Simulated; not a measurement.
# SnCoS4Cu2, LDA with spin-orbit coupling: a self-consistent calculation at fixed positions

Program: an electronic-structure code (development build), plane waves with its own PAW datasets. The cell is strained, with displaced atoms. It was generated, and needn't be a real material.

## Input

Lengths are in Å, energies in eV and positions fractional. Keys for the starting density, mixing and convergence are left out.

```yaml
crystal:
  lattice:
    - [-0.004864, 5.334022, 0.001917]
    - [5.307128, -0.004864, 0.005459]
    - [2.645674, 2.662663, -5.34897]
  atoms:
    - { symbol: Sn, position: [0.512212, 0.520596, 0.997405] }
    - { symbol: Co, position: [0.977159, 0.995972, 0.009118], spin: 3, spin_axis: [0.40487, 0.40747, -0.81856] }
    - { symbol: S, position: [0.380703, 0.369279, 0.731264] }
    - { symbol: S, position: [0.627643, 0.084586, 0.282695] }
    - { symbol: S, position: [0.90245, 0.901784, 0.727629] }
    - { symbol: S, position: [0.101763, 0.587331, 0.309661] }
    - { symbol: Cu, position: [0.734662, 0.259786, 0.463046], spin: 1, spin_axis: [0.40487, 0.40747, -0.81856] }
    - { symbol: Cu, position: [0.263918, 0.745619, 0.505065], spin: 1, spin_axis: [0.40487, 0.40747, -0.81856] }
kpoints:
  mp_grid: { grid: [4, 4, 4], shift: [0.0, 0.0, 0.5] }
magnetization:
  noncollinear: true
  spin_orbit: true
scf:
  occupations: { method: fermi_dirac }
hamiltonian:
  pseudopotentials: { kind: paw_fr }
  xc: lda
basis:
  ecutwfc: 420
```

## Result

- Free energy: -27536.5105 eV per cell, -3442.0638 eV per atom (its zero depends on the PAW datasets)
- Energy extrapolated to zero smearing: -27536.4375 eV per cell
- Valence electrons: 93
- k-points at the start of the run: 64
- Spin: spinor wavefunctions
- Total spin moment of the cell: about (1.1, -0.3, -2.4) μB

Electrons near each atom are the smooth valence density's integral over a sphere (radii in Å: Sn 1.40, Co 1.39, S 1.32, Cu 1.40). The spheres may overlap, only waves up to 11 Å⁻¹ are summed, and the values aren't ionic charges. The spin moments are the program's own, under a smooth weight round each atom that overlaps its neighbours', so an atom can show some of a neighbour's spin and they needn't add up to the total.

| Atom | Electrons | Spin moment (x, y, z), μB |
|---|---|---|
| Sn 1 | 12.35 | 0.00, 0.00, -0.01 |
| Co 2 | 16.54 | 0.75, -0.21, -1.71 |
| S 3 | 5.41 | 0.03, -0.01, -0.07 |
| S 4 | 5.72 | 0.04, -0.01, -0.09 |
| S 5 | 5.44 | 0.04, -0.01, -0.08 |
| S 6 | 5.44 | 0.03, -0.01, -0.07 |
| Cu 7 | 19.16 | 0.04, -0.01, -0.08 |
| Cu 8 | 19.08 | 0.04, -0.01, -0.08 |

Long-wave Fourier components of the smooth valence density, as its integral over the cell times exp(-iG·r), in electrons:

| h k l | d, Å | Re | Im |
|---|---|---|---|
| 0 0 1 | 5.353 | -11.3 | -3.78 |
| 1 0 0 | 4.776 | 1.64 | 3.00 |
| 1 0 1 | 4.773 | 11.8 | 3.10 |
| 0 1 0 | 4.759 | 3.23 | 1.18 |
| 0 1 1 | 4.751 | 2.21 | 0.47 |
| 1 -1 0 | 3.766 | -8.09 | 2.47 |
| 1 1 1 | 3.759 | -7.96 | -2.57 |
| 1 -1 1 | 3.081 | 51.0 | 15.1 |
| 1 1 0 | 3.079 | 49.2 | 10.6 |
| 1 -1 -1 | 3.079 | 49.8 | -10.5 |
| 1 1 2 | 3.073 | 47.3 | -6.04 |
| 1 0 -1 | 2.967 | 2.06 | 3.51 |
| 1 0 2 | 2.965 | -5.20 | -1.06 |
| 0 1 -1 | 2.964 | 9.49 | 1.17 |

This state isn't known to be the ground state.
